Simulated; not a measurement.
# AuCu6, a composed functional: a self-consistent calculation at fixed positions

Program: an electronic-structure code (development build), plane waves with its own PAW datasets. The cell is a crystal's, with a point defect. It was generated, and needn't be a real material.

## Input

Lengths are in Å, energies in eV and positions fractional. Keys for the starting density, mixing and convergence are left out.

```yaml
crystal:
  lattice:
    - [7.598178, 0.031439, 0.03492]
    - [0.01572, 3.73214, -0.008648]
    - [0.01746, -0.008648, 3.807751]
  atoms:
    - { symbol: Au, position: [0.500773, 0.994052, 0.021087] }
    - { symbol: Cu, position: [0.99893, 0.489013, 0.474133] }
    - { symbol: Cu, position: [0.50013, 0.509746, 0.492479] }
    - { symbol: Cu, position: [0.261102, 0.978482, 0.501021] }
    - { symbol: Cu, position: [0.747539, 0.998068, 0.504689] }
    - { symbol: Cu, position: [0.235934, 0.442259, 0.966085] }
    - { symbol: Cu, position: [0.765822, 0.464251, 0.037094] }
kpoints:
  mp_grid: { grid: [3, 5, 5], shift: [0.5, 0.5, 0.5] }
magnetization:
  spin_polarized: false
scf:
  occupations: { method: fermi_dirac }
  lower_state_search: "off"
hamiltonian:
  pseudopotentials: { kind: paw }
  xc: { exchange: { b88: 0.21, pbe: 0.79 }, correlation: pbe }
basis:
  ecutwfc: 420
```

## Result

- Free energy: -52918.3907 eV per cell, -7559.7701 eV per atom (its zero depends on the PAW datasets)
- Energy extrapolated to zero smearing: -52918.3669 eV per cell
- Valence electrons: 133
- k-points at the start of the run: 38
- Spin: not polarised

Electrons near each atom are the smooth valence density's integral over a sphere (radii in Å: Au 1.40, Cu 1.40). The spheres may overlap, only waves up to 11 Å⁻¹ are summed, and the values aren't ionic charges.

| Atom | Electrons |
|---|---|
| Au 1 | 18.04 |
| Cu 2 | 18.37 |
| Cu 3 | 18.66 |
| Cu 4 | 18.54 |
| Cu 5 | 18.53 |
| Cu 6 | 18.47 |
| Cu 7 | 18.43 |

Long-wave Fourier components of the smooth valence density, as its integral over the cell times exp(-iG·r), in electrons:

| h k l | d, Å | Re | Im |
|---|---|---|---|
| 1 0 0 | 7.598 | -15.6 | 0.24 |
| 0 0 1 | 3.808 | -18.6 | -4.93 |
| 2 0 0 | 3.799 | -17.2 | 2.13 |
| 0 1 0 | 3.732 | -16.6 | -6.44 |
| 1 0 1 | 3.417 | -2.03 | -0.29 |
| 1 0 -1 | 3.392 | -14.9 | -0.04 |
| 1 1 0 | 3.361 | -16.9 | -3.91 |
| 1 -1 0 | 3.339 | -16.6 | 2.95 |
| 2 0 1 | 2.702 | -14.7 | -6.01 |
| 2 0 -1 | 2.677 | -17.0 | 3.02 |
| 2 1 0 | 2.674 | -18.9 | 6.93 |
| 0 1 -1 | 2.671 | -15.5 | -11.6 |
| 0 1 1 | 2.659 | -15.0 | -6.88 |
| 2 -1 0 | 2.651 | -17.8 | -5.28 |

This state isn't known to be the ground state.
